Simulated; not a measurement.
# Br6Ti2, LDA: a self-consistent calculation at fixed positions

Program: an electronic-structure code (development build), plane waves with its own PAW datasets. The cell is strained, with displaced atoms. It was generated, and needn't be a real material.

## Input

Lengths are in Å, energies in eV and positions fractional. Keys for the starting density, mixing and convergence are left out.

```yaml
crystal:
  lattice:
    - [6.561224, 0.024483, -0.029281]
    - [-3.259409, 5.668495, 0.024126]
    - [-3.301617, 1.891838, 6.268812]
  atoms:
    - { symbol: Br, position: [0.750696, 0.923922, 0.2451] }
    - { symbol: Br, position: [0.062267, 0.574609, 0.233665] }
    - { symbol: Br, position: [0.438693, 0.320676, 0.225644] }
    - { symbol: Br, position: [0.269967, 0.069668, 0.773984] }
    - { symbol: Br, position: [0.925116, 0.423531, 0.771244] }
    - { symbol: Br, position: [0.544696, 0.744151, 0.741508] }
    - { symbol: Ti, position: [0.359804, 0.691894, 0.998424], spin: 1, spin_axis: [-0.9117, -0.28079, -0.29994] }
    - { symbol: Ti, position: [0.626594, 0.321203, 0.980396], spin: 1, spin_axis: [0.66976, 0.48419, 0.56301] }
kpoints:
  mp_grid: { grid: [4, 4, 3], shift: [0.0, 0.5, 0.0] }
magnetization:
  noncollinear: true
  spin_orbit: false
scf:
  occupations: { method: methfessel_paxton, width: 0.0255 }
hamiltonian:
  pseudopotentials: { kind: paw }
  xc: lda
basis:
  ecutwfc: 420
```

## Result

- Free energy: -21072.6071 eV per cell, -2634.0759 eV per atom (its zero depends on the PAW datasets)
- Energy extrapolated to zero smearing: -21072.6072 eV per cell
- Valence electrons: 66
- k-points at the start of the run: 24
- Spin: spinor wavefunctions
- Total spin moment of the cell: about (-0.7, 1.2, 1.5) μB

Electrons near each atom are the smooth valence density's integral over a sphere (radii in Å: Br 1.40, Ti 1.40). The spheres may overlap, only waves up to 11 Å⁻¹ are summed, and the values aren't ionic charges. The spin moments are the program's own, under a smooth weight round each atom that overlaps its neighbours', so an atom can show some of a neighbour's spin and they needn't add up to the total.

| Atom | Electrons | Spin moment (x, y, z), μB |
|---|---|---|
| Br 1 | 6.04 | 0.00, 0.00, 0.00 |
| Br 2 | 6.02 | 0.00, 0.00, 0.00 |
| Br 3 | 6.13 | -0.01, 0.01, 0.01 |
| Br 4 | 6.17 | -0.01, 0.01, 0.02 |
| Br 5 | 6.04 | 0.00, 0.00, 0.00 |
| Br 6 | 6.07 | 0.00, 0.00, 0.00 |
| Ti 7 | 10.92 | -0.23, 0.40, 0.51 |
| Ti 8 | 10.76 | -0.28, 0.49, 0.62 |

Long-wave Fourier components of the smooth valence density, as its integral over the cell times exp(-iG·r), in electrons:

| h k l | d, Å | Re | Im |
|---|---|---|---|
| 0 0 1 | 6.251 | 23.5 | 1.28 |
| 1 0 0 | 5.444 | -14.1 | -0.64 |
| 1 -1 -1 | 5.436 | -10.3 | 1.44 |
| 0 1 0 | 5.431 | -10.3 | 1.01 |
| 1 0 -1 | 4.884 | -13.8 | 0.51 |
| 0 1 1 | 4.866 | -7.48 | 0.57 |
| 1 -1 0 | 4.827 | -8.82 | 0.09 |
| 1 -1 -2 | 3.628 | -8.57 | 0.63 |
| 1 0 1 | 3.610 | -9.27 | -2.73 |
| 0 1 -1 | 3.610 | -7.22 | -1.70 |
| 1 1 0 | 3.291 | 6.63 | 0.07 |
| 2 -1 -1 | 3.280 | 4.81 | -0.07 |
| 1 -2 -1 | 3.269 | 4.69 | -0.67 |
| 1 0 -2 | 3.142 | -8.28 | -0.49 |

This state isn't known to be the ground state.
